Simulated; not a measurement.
# SbMgCu, PBE with spin-orbit coupling: a self-consistent calculation at fixed positions

Program: an electronic-structure code (development build), plane waves with its own PAW datasets. The cell is strained, with displaced atoms. It was generated, and needn't be a real material.

## Input

Lengths are in Å, energies in eV and positions fractional. Keys for the starting density, mixing and convergence are left out.

```yaml
crystal:
  lattice:
    - [0.004106, 3.076338, 3.062619]
    - [3.110851, 0.003984, 3.06274]
    - [3.131708, 3.097317, -0.016873]
  atoms:
    - { symbol: Sb, position: [0.040611, 0.941094, 0.008895] }
    - { symbol: Mg, position: [0.467691, 0.486225, 0.524936] }
    - { symbol: Cu, position: [0.254366, 0.231981, 0.244395], spin: 1, spin_axis: [0.71099, 0.70319, -0.00383] }
kpoints:
  mp_grid: { grid: [5, 5, 5], shift: [0.5, 0.5, 0.5] }
magnetization:
  noncollinear: true
  spin_orbit: true
scf:
  occupations: { method: fermi_dirac }
hamiltonian:
  pseudopotentials: { kind: paw_fr }
  xc: pbe
basis:
  ecutwfc: 420
```

## Result

- Free energy: -15036.9679 eV per cell, -5012.3226 eV per atom (its zero depends on the PAW datasets)
- Energy extrapolated to zero smearing: -15036.9594 eV per cell
- Valence electrons: 44
- k-points at the start of the run: 125
- Spin: spinor wavefunctions, with every site's spin moment under 0.01 μB

Electrons near each atom are the smooth valence density's integral over a sphere (radii in Å: Sb 1.40, Mg 1.40, Cu 1.40). The spheres may overlap, only waves up to 11 Å⁻¹ are summed, and the values aren't ionic charges.

| Atom | Electrons |
|---|---|
| Sb 1 | 13.25 |
| Mg 2 | 8.98 |
| Cu 3 | 18.75 |

Long-wave Fourier components of the smooth valence density, as the integral over the cell of the density times exp(-iG·r), in electrons:

| h k l | d, Å | Re | Im |
|---|---|---|---|
| 0 0 1 | 3.592 | 3.22 | -15.0 |
| 1 1 1 | 3.566 | 0.70 | 15.1 |
| 0 1 0 | 3.560 | 3.65 | -12.5 |
| 1 0 0 | 3.560 | 1.92 | -19.7 |
| 0 1 1 | 3.119 | 1.24 | 0.12 |
| 1 0 1 | 3.085 | 1.05 | -2.56 |
| 1 1 0 | 3.071 | 1.17 | 1.83 |
| 1 1 2 | 2.202 | 24.6 | 1.78 |
| 1 0 -1 | 2.194 | 24.2 | 0.10 |
| 1 -1 0 | 2.184 | 23.2 | -4.73 |
| 1 2 1 | 2.183 | 23.5 | 6.78 |
| 0 1 -1 | 2.182 | 23.8 | 5.03 |
| 2 1 1 | 2.170 | 24.0 | 1.88 |
| 0 1 2 | 1.884 | -2.13 | 13.2 |

This state isn't known to be the ground state.
